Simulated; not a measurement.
# HoS2Tl, PBE: a self-consistent calculation at fixed positions

Program: an electronic-structure code (development build), plane waves with its own PAW datasets. The cell is a known structure type with other elements put in, then strained and with its atoms displaced. It was generated, and needn't be a real material.

## Input

Lengths are in Å, energies in eV and positions fractional. Keys for the starting density, mixing and convergence are left out.

```yaml
crystal:
  lattice:
    - [1.942806, 3.309359, -0.02092]
    - [-1.948244, 3.312499, -0.037931]
    - [0.0339, -2.271376, 7.38712]
  atoms:
    - { symbol: Ho, position: [0.512656, 0.493568, 0.517746] }
    - { symbol: S, position: [0.214712, 0.24543, 0.684367] }
    - { symbol: S, position: [0.819586, 0.756768, 0.311614] }
    - { symbol: Tl, position: [0.997157, 0.035559, 0.999626] }
kpoints:
  mp_grid: { grid: [5, 5, 3], shift: [0.5, 0.5, 0.0] }
magnetization:
  spin_polarized: true
scf:
  occupations: { method: methfessel_paxton, width: 0.0478 }
hamiltonian:
  pseudopotentials: { kind: paw }
  xc: pbe
basis:
  ecutwfc: 420
```

## Result

- Free energy: -24572.6647 eV per cell, -6143.1662 eV per atom (its zero depends on the PAW datasets)
- Energy extrapolated to zero smearing: -24572.6648 eV per cell
- Valence electrons: 46
- k-points at the start of the run: 38
- Spin: collinear
- Total spin moment of the cell: about 4.0 μB

Electrons near each atom are the smooth valence density's integral over a sphere (radii in Å: Ho 1.40, S 1.32, Tl 1.40). The spheres may overlap, only waves up to 11 Å⁻¹ are summed, and the values aren't ionic charges. The spin moments are the program's own, from other spheres that don't overlap.

| Atom | Electrons | Spin moment, μB |
|---|---|---|
| Ho 1 | 19.05 | 3.79 |
| S 2 | 5.53 | 0.04 |
| S 3 | 5.39 | 0.06 |
| Tl 4 | 11.16 | 0.01 |

Long-wave Fourier components of the smooth valence density, as its integral over the cell times exp(-iG·r), in electrons:

| h k l | d, Å | Re | Im |
|---|---|---|---|
| 0 0 1 | 7.366 | -11.7 | 2.06 |
| 0 0 2 | 3.683 | 18.2 | -3.45 |
| 1 0 0 | 3.314 | -4.59 | 1.03 |
| 0 1 0 | 3.311 | -6.65 | -2.28 |
| 1 1 -1 | 3.283 | -6.57 | -2.61 |
| 0 1 -1 | 3.227 | 15.6 | 0.60 |
| 1 0 -1 | 3.209 | 15.5 | 1.28 |
| 1 1 0 | 3.156 | 15.7 | -1.39 |
| 1 0 1 | 2.864 | 23.0 | -2.66 |
| 1 1 -2 | 2.862 | 23.7 | 0.36 |
| 0 1 1 | 2.848 | 23.8 | -2.31 |
| 0 1 -2 | 2.695 | -3.02 | -4.73 |
| 1 0 -2 | 2.673 | -4.24 | -1.96 |
| 1 1 1 | 2.628 | -3.41 | 0.33 |

This state isn't known to be the ground state. An open f shell has many self-consistent states, and a run often ends in a higher one.
